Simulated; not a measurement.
# Zr2Pt12Pb2, r2SCAN: a self-consistent calculation at fixed positions

Program: an electronic-structure code (development build), plane waves with its own PAW datasets. The cell is a known structure type with other elements put in, at an estimated volume. It was generated, and needn't be a real material.

## Input

Lengths are in Å, energies in eV and positions fractional. Keys for the starting density, mixing and convergence are left out.

```yaml
crystal:
  lattice:
    - [5.369924, 0.0, 0.0]
    - [0.0, 5.369924, 0.0]
    - [0.0, 0.0, 9.235033]
  atoms:
    - { symbol: Zr, position: [0.0, 0.0, 0.0] }
    - { symbol: Zr, position: [0.0, 0.0, 0.5] }
    - { symbol: Pt, position: [0.196, 0.196, 0.25] }
    - { symbol: Pt, position: [0.804, 0.196, 0.75] }
    - { symbol: Pt, position: [0.804, 0.804, 0.25] }
    - { symbol: Pt, position: [0.196, 0.804, 0.75] }
    - { symbol: Pt, position: [0.804, 0.804, 0.75] }
    - { symbol: Pt, position: [0.196, 0.804, 0.25] }
    - { symbol: Pt, position: [0.196, 0.196, 0.75] }
    - { symbol: Pt, position: [0.804, 0.196, 0.25] }
    - { symbol: Pt, position: [0.0, 0.5, 0.5] }
    - { symbol: Pt, position: [0.5, 0.0, 0.0] }
    - { symbol: Pt, position: [0.5, 0.5, 0.0] }
    - { symbol: Pt, position: [0.5, 0.5, 0.5] }
    - { symbol: Pb, position: [0.5, 0.5, 0.25] }
    - { symbol: Pb, position: [0.5, 0.5, 0.75] }
kpoints:
  mp_grid: { grid: [4, 4, 2], shift: [0.5, 0.5, 0.0] }
magnetization:
  spin_polarized: false
scf:
  occupations: { method: fermi_dirac, width: 0.0177 }
  lower_state_search: "off"
hamiltonian:
  pseudopotentials: { kind: paw }
  xc: r2scan
basis:
  ecutwfc: 500
```

## Result

- Free energy: -182639.4986 eV per cell, -11414.9687 eV per atom (its zero depends on the PAW datasets)
- Energy extrapolated to zero smearing: -182639.4929 eV per cell
- Valence electrons: 268
- k-points at the start of the run: 6
- Spin: not polarised

Electrons near each atom are the smooth valence density's integral over a sphere (radii in Å: Zr 1.40, Pt 1.40, Pb 1.40). The spheres may overlap, only waves up to 11 Å⁻¹ are summed, and the values aren't ionic charges.

| Atom | Electrons |
|---|---|
| Zr 1 | 10.25 |
| Zr 2 | 10.25 |
| Pt 3 | 18.47 |
| Pt 4 | 18.47 |
| Pt 5 | 18.47 |
| Pt 6 | 18.47 |
| Pt 7 | 18.47 |
| Pt 8 | 18.47 |
| Pt 9 | 18.47 |
| Pt 10 | 18.47 |
| Pt 11 | 17.11 |
| Pt 12 | 17.11 |
| Pt 13 | 17.49 |
| Pt 14 | 17.49 |
| Pb 15 | 13.74 |
| Pb 16 | 13.74 |

Long-wave Fourier components of the smooth valence density, as its integral over the cell times exp(-iG·r), in electrons:

| h k l | d, Å | Re | Im |
|---|---|---|---|
| 0 1 0 | 5.370 | 6.04 | 0.00 |
| 1 0 0 | 5.370 | 6.04 | 0.00 |
| 0 1 1 | 4.642 | 28.9 | 0.00 |
| 0 1 -1 | 4.642 | 28.9 | 0.00 |
| 1 0 1 | 4.642 | -28.9 | 0.00 |
| 1 0 -1 | 4.642 | -28.9 | 0.00 |
| 0 0 2 | 4.617 | -61.0 | 0.00 |
| 1 1 0 | 3.797 | 44.8 | 0.00 |
| 1 -1 0 | 3.797 | 44.8 | 0.00 |
| 0 1 2 | 3.501 | -26.7 | 0.00 |
| 0 1 -2 | 3.501 | -26.7 | 0.00 |
| 1 0 2 | 3.501 | -26.7 | 0.00 |
| 1 0 -2 | 3.501 | -26.7 | 0.00 |
| 1 1 2 | 2.933 | -12.6 | 0.00 |

This state isn't known to be the ground state.
